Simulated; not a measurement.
# S4Li2Nb2, PBE with spin-orbit coupling: a self-consistent calculation at fixed positions

Program: an electronic-structure code (development build), plane waves with its own PAW datasets. The cell matches entry 1538423 of the Crystallography Open Database, at 0.996 times its volume per atom.

## Input

Lengths are in Å, energies in eV and positions fractional. Keys for the starting density, mixing and convergence are left out.

```yaml
crystal:
  lattice:
    - [1.663104, 2.880581, 0.0]
    - [-1.663104, 2.880581, 0.0]
    - [0.0, 0.0, 12.881444]
  atoms:
    - { symbol: S, position: [0.3333, 0.3334, 0.128] }
    - { symbol: S, position: [0.6666, 0.6667, 0.628] }
    - { symbol: S, position: [0.3333, 0.3334, 0.372] }
    - { symbol: S, position: [0.6667, 0.6667, 0.872] }
    - { symbol: Li, position: [0.0, 0.0, 0.0] }
    - { symbol: Li, position: [0.0, 0.0, 0.5] }
    - { symbol: Nb, position: [0.0, 0.0, 0.25], spin: 1, spin_axis: [0.0, 0.0, 1.0] }
    - { symbol: Nb, position: [0.0, 0.0, 0.75], spin: 1, spin_axis: [0.0, 0.0, 1.0] }
kpoints:
  mp_grid: { grid: [6, 6, 2], shift: [0.0, 0.0, 0.0] }
magnetization:
  noncollinear: true
  spin_orbit: true
scf:
  occupations: { method: fermi_dirac }
hamiltonian:
  pseudopotentials: { kind: paw_fr }
  xc: pbe
basis:
  ecutwfc: 420
```

## Result

- Free energy: -13134.8889 eV per cell, -1641.8611 eV per atom (its zero depends on the PAW datasets)
- Energy extrapolated to zero smearing: -13134.8878 eV per cell
- Valence electrons: 56
- k-points at the start of the run: 42
- Spin: spinor wavefunctions, with every site's spin moment under 0.01 μB

Electrons near each atom are the smooth valence density's integral over a sphere (radii in Å: S 1.32, Li 1.40, Nb 1.40). The spheres may overlap, only waves up to 11 Å⁻¹ are summed, and the values aren't ionic charges.

| Atom | Electrons |
|---|---|
| S 1 | 5.57 |
| S 2 | 5.57 |
| S 3 | 5.57 |
| S 4 | 5.57 |
| Li 5 | 2.90 |
| Li 6 | 2.90 |
| Nb 7 | 11.53 |
| Nb 8 | 11.53 |

Long-wave Fourier components of the smooth valence density, as its integral over the cell times exp(-iG·r), in electrons:

| h k l | d, Å | Re | Im |
|---|---|---|---|
| 0 0 2 | 6.441 | -17.8 | 0.00 |
| 0 0 4 | 3.220 | 6.60 | 0.00 |
| 1 0 0 | 2.881 | 11.6 | 0.00 |
| 1 1 0 | 2.881 | 11.6 | 0.00 |
| 0 1 0 | 2.881 | 11.6 | 0.00 |
| 1 0 1 | 2.811 | -5.81 | 0.00 |
| 1 0 -1 | 2.811 | 5.82 | 0.00 |
| 1 1 1 | 2.811 | 5.81 | 0.00 |
| 1 1 -1 | 2.811 | -5.82 | 0.00 |
| 0 1 1 | 2.811 | -5.81 | 0.00 |
| 0 1 -1 | 2.811 | 5.81 | 0.00 |
| 1 0 2 | 2.630 | -7.89 | 0.00 |
| 1 0 -2 | 2.630 | -7.89 | 0.00 |
| 1 1 2 | 2.630 | -7.89 | 0.00 |

This state isn't known to be the ground state.
